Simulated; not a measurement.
# CrO2HAl2Ti2Cu4, PBE: a self-consistent calculation at fixed positions

Program: an electronic-structure code (development build), plane waves with its own PAW datasets. The cell is a stack of two films. It was generated, and needn't be a real material.

## Input

Lengths are in Å, energies in eV and positions fractional. Keys for the starting density, mixing and convergence are left out.

```yaml
crystal:
  lattice:
    - [4.585168, 0.036398, 0.000768]
    - [1.525684, -3.345548, -0.036674]
    - [0.0017, 0.113362, 10.061534]
  atoms:
    - { symbol: Cr, position: [0.35912, 0.117139, 0.186391] }
    - { symbol: O, position: [0.238621, 0.68083, 0.093124] }
    - { symbol: O, position: [0.703287, 0.931175, 0.049418] }
    - { symbol: H, position: [0.8924, 0.835954, 0.070048] }
    - { symbol: Al, position: [0.182259, 0.762555, 0.381436] }
    - { symbol: Al, position: [0.534473, 0.10325, 0.756012] }
    - { symbol: Ti, position: [0.832328, 0.443734, 0.563038] }
    - { symbol: Ti, position: [0.182406, 0.739421, 0.943598] }
    - { symbol: Cu, position: [0.541268, 0.076224, 0.473556] }
    - { symbol: Cu, position: [0.853893, 0.436041, 0.842899] }
    - { symbol: Cu, position: [0.851509, 0.43531, 0.291888] }
    - { symbol: Cu, position: [0.195077, 0.747265, 0.66469] }
kpoints:
  mp_grid: { grid: [4, 5, 2], shift: [0.5, 0.5, 0.5] }
magnetization:
  spin_polarized: false
scf:
  occupations: { method: fermi_dirac }
  lower_state_search: "off"
hamiltonian:
  pseudopotentials: { kind: paw }
  xc: pbe
basis:
  ecutwfc: 420
```

## Result

- Free energy: -37098.4776 eV per cell, -3091.5398 eV per atom (its zero depends on the PAW datasets)
- Energy extrapolated to zero smearing: -37098.3219 eV per cell
- Valence electrons: 133
- k-points at the start of the run: 20
- Spin: not polarised

Electrons near each atom are the smooth valence density's integral over a sphere (radii in Å: Cr 1.40, O 0.95, H 0.66, Al 1.40, Ti 1.40, Cu 1.40). The spheres may overlap, only waves up to 11 Å⁻¹ are summed, and the values aren't ionic charges.

| Atom | Electrons |
|---|---|
| Cr 1 | 13.42 |
| O 2 | 6.01 |
| O 3 | 5.99 |
| H 4 | 1.64 |
| Al 5 | 2.22 |
| Al 6 | 2.24 |
| Ti 7 | 10.96 |
| Ti 8 | 12.46 |
| Cu 9 | 18.74 |
| Cu 10 | 18.69 |
| Cu 11 | 18.59 |
| Cu 12 | 18.65 |

Long-wave Fourier components of the smooth valence density, as its integral over the cell times exp(-iG·r), in electrons:

| h k l | d, Å | Re | Im |
|---|---|---|---|
| 0 0 1 | 10.060 | -7.45 | 1.81 |
| 0 0 2 | 5.030 | -2.11 | -1.11 |
| 1 0 0 | 4.187 | 9.29 | 5.45 |
| 1 0 1 | 3.878 | 16.8 | 5.25 |
| 1 0 -1 | 3.853 | 5.56 | -22.4 |
| 1 1 0 | 3.376 | -7.48 | -12.2 |
| 0 1 0 | 3.357 | -11.9 | 1.68 |
| 0 0 3 | 3.353 | -8.17 | 14.2 |
| 1 0 2 | 3.233 | -45.6 | 9.81 |
| 1 1 -1 | 3.215 | 8.65 | -24.3 |
| 0 1 -1 | 3.206 | 13.2 | 19.9 |
| 1 0 -2 | 3.203 | 9.29 | -5.90 |
| 1 1 1 | 3.186 | 3.76 | 21.2 |
| 0 1 1 | 3.163 | -23.9 | -0.45 |

This state isn't known to be the ground state.
